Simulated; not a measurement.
# La2O2F2, r2SCAN: a self-consistent calculation at fixed positions

Program: an electronic-structure code (development build), plane waves with its own PAW datasets. The cell is a slab in vacuum. It was generated, and needn't be a real material.

## Input

Lengths are in Å, energies in eV and positions fractional. Keys for the starting density, mixing and convergence are left out.

```yaml
crystal:
  lattice:
    - [4.034829, 0.0, 0.0]
    - [0.036083, 5.916357, 0.0]
    - [0.0, 0.0, 19.42990935]
  atoms:
    - { symbol: La, position: [0.480732, 0.78133, 0.53787696] }
    - { symbol: La, position: [0.987611, 0.265576, 0.44058613] }
    - { symbol: O, position: [0.093526, 0.540448, 0.53602926] }
    - { symbol: O, position: [0.5428, 0.473598, 0.43746987] }
    - { symbol: F, position: [0.084586, 0.015924, 0.56253013] }
    - { symbol: F, position: [0.519154, 0.985442, 0.43902707] }
kpoints:
  mp_grid: { grid: [5, 3, 1], shift: [0.0, 0.5, 0.0] }
magnetization:
  spin_polarized: false
scf:
  occupations: { method: fermi_dirac, width: 0.0545 }
  lower_state_search: "off"
hamiltonian:
  pseudopotentials: { kind: paw }
  xc: r2scan
efield:
  axis: 3
  dipole_correction: true
basis:
  ecutwfc: 500
```

## Result

- Free energy: -15295.6457 eV per cell, -2549.2743 eV per atom (its zero depends on the PAW datasets)
- Energy extrapolated to zero smearing: -15295.6457 eV per cell
- Valence electrons: 48
- k-points at the start of the run: 8
- Spin: not polarised

Electrons near each atom are the smooth valence density's integral over a sphere (radii in Å: La 1.40, O 0.95, F 0.96). The spheres may overlap, only waves up to 11 Å⁻¹ are summed, and the values aren't ionic charges.

| Atom | Electrons |
|---|---|
| La 1 | 8.37 |
| La 2 | 8.21 |
| O 3 | 5.66 |
| O 4 | 5.65 |
| F 5 | 6.75 |
| F 6 | 6.76 |

Long-wave Fourier components of the smooth valence density, as the integral over the cell of the density times exp(-iG·r), in electrons:

| h k l | d, Å | Re | Im |
|---|---|---|---|
| 0 0 1 | 19.430 | -44.6 | -2.24 |
| 0 0 2 | 9.715 | 35.3 | 3.64 |
| 0 0 3 | 6.477 | -22.3 | -3.72 |
| 0 1 0 | 5.916 | 2.51 | 0.37 |
| 0 1 1 | 5.660 | -6.78 | 0.94 |
| 0 1 -1 | 5.660 | 2.52 | -2.36 |
| 0 1 2 | 5.053 | 9.40 | -1.19 |
| 0 1 -2 | 5.053 | -7.29 | 4.42 |
| 0 0 4 | 4.857 | 8.33 | 2.47 |
| 0 1 3 | 4.368 | -9.94 | 0.41 |
| 0 1 -3 | 4.368 | 11.0 | -5.86 |
| 1 0 0 | 4.035 | -1.57 | -4.24 |
| 1 0 1 | 3.950 | 4.53 | 8.13 |
| 1 0 -1 | 3.950 | -1.62 | -0.01 |

This state isn't known to be the ground state.
